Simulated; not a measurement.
# ScB2Co3, PBE: a self-consistent calculation at fixed positions

Program: an electronic-structure code (development build), plane waves with its own PAW datasets. The cell is a slab in vacuum. It was generated, and needn't be a real material.

## Input

Lengths are in Å, energies in eV and positions fractional. Keys for the starting density, mixing and convergence are left out.

```yaml
crystal:
  lattice:
    - [4.769447, 0.0, 0.0]
    - [-2.226072, 4.173196, 0.0]
    - [0.0, 0.0, 15.870367]
  atoms:
    - { symbol: Sc, position: [0.000745, 0.006098, 0.151723] }
    - { symbol: B, position: [0.313348, 0.611331, 0.143786] }
    - { symbol: B, position: [0.670893, 0.304341, 0.136522] }
    - { symbol: Co, position: [0.456799, 0.979344, 0.055652] }
    - { symbol: Co, position: [0.507458, 0.492562, 0.060308] }
    - { symbol: Co, position: [0.978962, 0.484585, 0.047107] }
kpoints:
  mp_grid: { grid: [4, 4, 1], shift: [0.0, 0.0, 0.0] }
magnetization:
  spin_polarized: false
scf:
  occupations: { method: fermi_dirac }
  lower_state_search: "off"
hamiltonian:
  pseudopotentials: { kind: paw }
  xc: pbe
basis:
  ecutwfc: 420
```

## Result

- Free energy: -17821.6716 eV per cell, -2970.2786 eV per atom (its zero depends on the PAW datasets)
- Energy extrapolated to zero smearing: -17821.5644 eV per cell
- Valence electrons: 68
- k-points at the start of the run: 10
- Spin: not polarised

Electrons near each atom are the smooth valence density's integral over a sphere (radii in Å: Sc 1.40, B 1.15, Co 1.39). The spheres may overlap, only waves up to 11 Å⁻¹ are summed, and the values aren't ionic charges.

| Atom | Electrons |
|---|---|
| Sc 1 | 9.42 |
| B 2 | 2.82 |
| B 3 | 3.05 |
| Co 4 | 17.08 |
| Co 5 | 17.37 |
| Co 6 | 17.01 |

Long-wave Fourier components of the smooth valence density, as its integral over the cell times exp(-iG·r), in electrons:

| h k l | d, Å | Re | Im |
|---|---|---|---|
| 0 0 1 | 15.870 | 57.4 | -30.0 |
| 0 0 2 | 7.935 | 33.3 | -45.3 |
| 0 0 3 | 5.290 | 11.0 | -43.9 |
| 1 0 0 | 4.208 | -7.92 | -1.43 |
| 0 1 0 | 4.173 | -8.83 | -1.18 |
| 1 -1 0 | 4.073 | -8.37 | -3.13 |
| 1 0 1 | 4.068 | -9.83 | -0.21 |
| 1 0 -1 | 4.068 | -8.46 | -2.15 |
| 0 1 1 | 4.036 | -11.0 | -0.74 |
| 0 1 -1 | 4.036 | -9.56 | -0.94 |
| 0 0 4 | 3.968 | -1.44 | -35.2 |
| 1 -1 1 | 3.945 | -11.0 | -4.14 |
| 1 -1 -1 | 3.945 | -9.51 | -2.30 |
| 1 0 2 | 3.718 | -11.8 | 4.35 |

This state isn't known to be the ground state.
